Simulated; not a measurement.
# Al2GeTe4, r2SCAN: a self-consistent calculation at fixed positions

Program: an electronic-structure code (development build), plane waves with its own PAW datasets. The cell is a known structure type with other elements put in, at an estimated volume. It was generated, and needn't be a real material.

## Input

Lengths are in Å, energies in eV and positions fractional. Keys for the starting density, mixing and convergence are left out.

```yaml
crystal:
  lattice:
    - [0.0, 5.940904, 0.0]
    - [5.940904, 0.0, 0.0]
    - [2.970452, 2.970452, -6.050363]
  atoms:
    - { symbol: Al, position: [0.5, 0.5, 0.0] }
    - { symbol: Ge, position: [0.0, 0.0, 0.0] }
    - { symbol: Al, position: [0.75, 0.25, 0.5] }
    - { symbol: Te, position: [0.375, 0.375, 0.75] }
    - { symbol: Te, position: [0.625, 0.125, 0.25] }
    - { symbol: Te, position: [0.875, 0.875, 0.75] }
    - { symbol: Te, position: [0.125, 0.625, 0.25] }
kpoints:
  mp_grid: { grid: [4, 4, 3], shift: [0.0, 0.0, 0.5] }
magnetization:
  spin_polarized: false
scf:
  occupations: { method: fermi_dirac, width: 0.0149 }
  lower_state_search: "off"
hamiltonian:
  pseudopotentials: { kind: paw }
  xc: r2scan
basis:
  ecutwfc: 500
```

## Result

- Free energy: -33364.0163 eV per cell, -4766.2880 eV per atom (its zero depends on the PAW datasets)
- Energy extrapolated to zero smearing: -33364.0161 eV per cell
- Valence electrons: 84
- k-points at the start of the run: 26
- Spin: not polarised

Electrons near each atom are the smooth valence density's integral over a sphere (radii in Å: Al 1.40, Ge 1.40, Te 1.40). The spheres may overlap, only waves up to 11 Å⁻¹ are summed, and the values aren't ionic charges.

| Atom | Electrons |
|---|---|
| Al 1 | 2.14 |
| Ge 2 | 13.06 |
| Al 3 | 2.15 |
| Te 4 | 14.28 |
| Te 5 | 14.28 |
| Te 6 | 14.28 |
| Te 7 | 14.28 |

Long-wave Fourier components of the smooth valence density, as its integral over the cell times exp(-iG·r), in electrons:

| h k l | d, Å | Re | Im |
|---|---|---|---|
| 0 0 1 | 6.050 | 12.4 | 0.00 |
| 0 1 0 | 5.333 | 10.4 | -1.62 |
| 0 1 1 | 5.333 | 10.4 | 1.62 |
| 1 0 0 | 5.333 | 10.4 | 1.62 |
| 1 0 1 | 5.333 | 10.4 | -1.63 |
| 1 1 1 | 4.201 | 11.1 | 0.00 |
| 1 -1 0 | 4.201 | 11.1 | 0.00 |
| 1 1 0 | 3.451 | 11.9 | 42.1 |
| 1 1 2 | 3.451 | 11.9 | -42.1 |
| 1 -1 1 | 3.451 | 11.9 | 42.1 |
| 1 -1 -1 | 3.451 | 11.9 | -42.1 |
| 0 1 2 | 3.337 | 9.58 | -0.54 |
| 0 1 -1 | 3.337 | 9.58 | 0.54 |
| 1 0 2 | 3.337 | 9.58 | 0.54 |

This state isn't known to be the ground state.
